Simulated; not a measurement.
# Se8Cu4Ce4, PBE: a self-consistent calculation at fixed positions

Program: an electronic-structure code (development build), plane waves with its own PAW datasets. The cell is strained, with displaced atoms. It was generated, and needn't be a real material.

## Input

Lengths are in Å, energies in eV and positions fractional. Keys for the starting density, mixing and convergence are left out.

```yaml
crystal:
  lattice:
    - [6.904329, 0.309033, 0.130996]
    - [0.344131, 7.497709, -0.004233]
    - [-0.803465, -0.046116, 7.30065]
  atoms:
    - { symbol: Se, position: [0.567713, 0.26706, 0.008042] }
    - { symbol: Se, position: [0.438425, 0.768919, 0.511325] }
    - { symbol: Se, position: [0.411884, 0.72403, 0.97005] }
    - { symbol: Se, position: [0.532093, 0.236054, 0.517295] }
    - { symbol: Se, position: [0.1467, 0.406335, 0.295507] }
    - { symbol: Se, position: [0.876603, 0.911787, 0.216234] }
    - { symbol: Se, position: [0.873932, 0.608797, 0.722912] }
    - { symbol: Se, position: [0.09076, 0.118707, 0.796041] }
    - { symbol: Cu, position: [0.033183, 0.63249, 0.049285] }
    - { symbol: Cu, position: [0.93161, 0.157146, 0.45851] }
    - { symbol: Cu, position: [0.930012, 0.338034, 0.937694] }
    - { symbol: Cu, position: [0.107361, 0.850826, 0.570331] }
    - { symbol: Ce, position: [0.294824, 0.042829, 0.128501] }
    - { symbol: Ce, position: [0.705241, 0.528144, 0.296701] }
    - { symbol: Ce, position: [0.696045, 0.976992, 0.786189] }
    - { symbol: Ce, position: [0.316987, 0.488711, 0.685471] }
kpoints:
  mp_grid: { grid: [3, 3, 3], shift: [0.5, 0.5, 0.0] }
magnetization:
  spin_polarized: false
scf:
  occupations: { method: fermi_dirac }
  lower_state_search: "off"
hamiltonian:
  pseudopotentials: { kind: paw }
  xc: pbe
basis:
  ecutwfc: 420
```

## Result

- Free energy: -96571.8308 eV per cell, -6035.7394 eV per atom (its zero depends on the PAW datasets)
- Energy extrapolated to zero smearing: -96571.2390 eV per cell
- Valence electrons: 252
- k-points at the start of the run: 14
- Spin: not polarised

Electrons near each atom are the smooth valence density's integral over a sphere (radii in Å: Se 1.40, Cu 1.40, Ce 1.40). The spheres may overlap, only waves up to 11 Å⁻¹ are summed, and the values aren't ionic charges.

| Atom | Electrons |
|---|---|
| Se 1 | 15.15 |
| Se 2 | 15.18 |
| Se 3 | 15.13 |
| Se 4 | 15.14 |
| Se 5 | 15.00 |
| Se 6 | 14.97 |
| Se 7 | 15.03 |
| Se 8 | 15.29 |
| Cu 9 | 18.42 |
| Cu 10 | 18.29 |
| Cu 11 | 18.60 |
| Cu 12 | 18.37 |
| Ce 13 | 9.33 |
| Ce 14 | 9.24 |
| Ce 15 | 9.30 |
| Ce 16 | 9.42 |

Long-wave Fourier components of the smooth valence density, as its integral over the cell times exp(-iG·r), in electrons:

| h k l | d, Å | Re | Im |
|---|---|---|---|
| 0 1 0 | 7.475 | -2.57 | -3.97 |
| 0 0 1 | 7.314 | 2.94 | 11.4 |
| 1 0 0 | 6.856 | 39.5 | -2.70 |
| 1 1 0 | 5.295 | 17.5 | -1.94 |
| 1 0 -1 | 5.243 | 4.67 | 5.88 |
| 0 1 -1 | 5.237 | -17.0 | -5.34 |
| 0 1 1 | 5.218 | -24.3 | 0.69 |
| 1 -1 0 | 4.841 | -15.9 | 2.87 |
| 1 0 1 | 4.792 | 8.15 | 5.14 |
| 1 1 -1 | 4.444 | -39.5 | -8.26 |
| 1 -1 -1 | 4.155 | -26.8 | 0.15 |
| 1 1 1 | 4.149 | -9.32 | 5.75 |
| 1 -1 1 | 3.928 | -15.9 | -10.4 |
| 0 2 0 | 3.737 | -30.6 | -6.31 |

This state isn't known to be the ground state.
